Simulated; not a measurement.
# Cr2O8P2, a composed functional: a self-consistent calculation at fixed positions

Program: an electronic-structure code (development build), plane waves with its own PAW datasets. The cell is a known structure type with other elements put in, at an estimated volume. It was generated, and needn't be a real material.

## Input

Lengths are in Å, energies in eV and positions fractional. Keys for the starting density, mixing and convergence are left out.

```yaml
crystal:
  lattice:
    - [4.46099, 2.976729, 0.0]
    - [4.46099, -2.976729, 0.0]
    - [0.165316, 0.0, -5.036474]
  atoms:
    - { symbol: Cr, position: [0.5095, 0.4905, 0.0] }
    - { symbol: O, position: [0.8878, 0.3728, 0.8548] }
    - { symbol: O, position: [0.6272, 0.1122, 0.1452] }
    - { symbol: O, position: [0.3656, 0.8468, 0.8066] }
    - { symbol: O, position: [0.1532, 0.6344, 0.1934] }
    - { symbol: O, position: [0.6595, 0.6099, 0.3007] }
    - { symbol: O, position: [0.3901, 0.3405, 0.6993] }
    - { symbol: Cr, position: [0.0, 0.0, 0.0] }
    - { symbol: P, position: [0.5559, 0.0383, 0.8345] }
    - { symbol: P, position: [0.9617, 0.4441, 0.1655] }
    - { symbol: O, position: [0.1251, 0.1419, 0.2993] }
    - { symbol: O, position: [0.8581, 0.8749, 0.7007] }
kpoints:
  mp_grid: { grid: [4, 4, 4], shift: [0.0, 0.0, 0.5] }
magnetization:
  spin_polarized: false
scf:
  occupations: { method: fermi_dirac, width: 0.0131 }
  lower_state_search: "off"
hamiltonian:
  pseudopotentials: { kind: paw }
  xc: { exchange: r2scan, correlation: pbe }
basis:
  ecutwfc: 500
```

## Result

- Free energy: -12829.8531 eV per cell, -1069.1544 eV per atom (its zero depends on the PAW datasets)
- Energy extrapolated to zero smearing: -12829.8454 eV per cell
- Valence electrons: 86
- k-points at the start of the run: 20
- Spin: not polarised

Electrons near each atom are the smooth valence density's integral over a sphere (radii in Å: Cr 1.40, O 0.95, P 1.39). The spheres may overlap, only waves up to 11 Å⁻¹ are summed, and the values aren't ionic charges.

| Atom | Electrons |
|---|---|
| Cr 1 | 14.21 |
| O 2 | 5.80 |
| O 3 | 5.80 |
| O 4 | 5.78 |
| O 5 | 5.78 |
| O 6 | 5.76 |
| O 7 | 5.76 |
| Cr 8 | 14.24 |
| P 9 | 7.34 |
| P 10 | 7.34 |
| O 11 | 5.77 |
| O 12 | 5.77 |

Long-wave Fourier components of the smooth valence density, as the integral over the cell of the density times exp(-iG·r), in electrons:

| h k l | d, Å | Re | Im |
|---|---|---|---|
| 0 0 1 | 5.037 | 30.1 | 0.00 |
| 0 1 0 | 4.951 | 0.10 | -2.91 |
| 1 0 0 | 4.951 | 0.10 | 2.91 |
| 1 1 0 | 4.459 | 17.3 | 0.00 |
| 0 1 1 | 3.563 | -0.19 | 2.52 |
| 1 0 1 | 3.563 | -0.19 | -2.52 |
| 0 1 -1 | 3.499 | 0.40 | -6.91 |
| 1 0 -1 | 3.499 | 0.40 | 6.91 |
| 1 1 1 | 3.394 | 15.6 | 0.00 |
| 1 1 -1 | 3.285 | 22.8 | 0.00 |
| 1 -1 0 | 2.977 | 15.1 | -0.68 |
| 1 2 0 | 2.659 | -0.13 | 5.45 |
| 2 1 0 | 2.659 | -0.13 | -5.45 |
| 1 -1 1 | 2.563 | 3.14 | 0.43 |

This state isn't known to be the ground state. Spin polarisation was switched off, and a magnetic state may lie much lower.
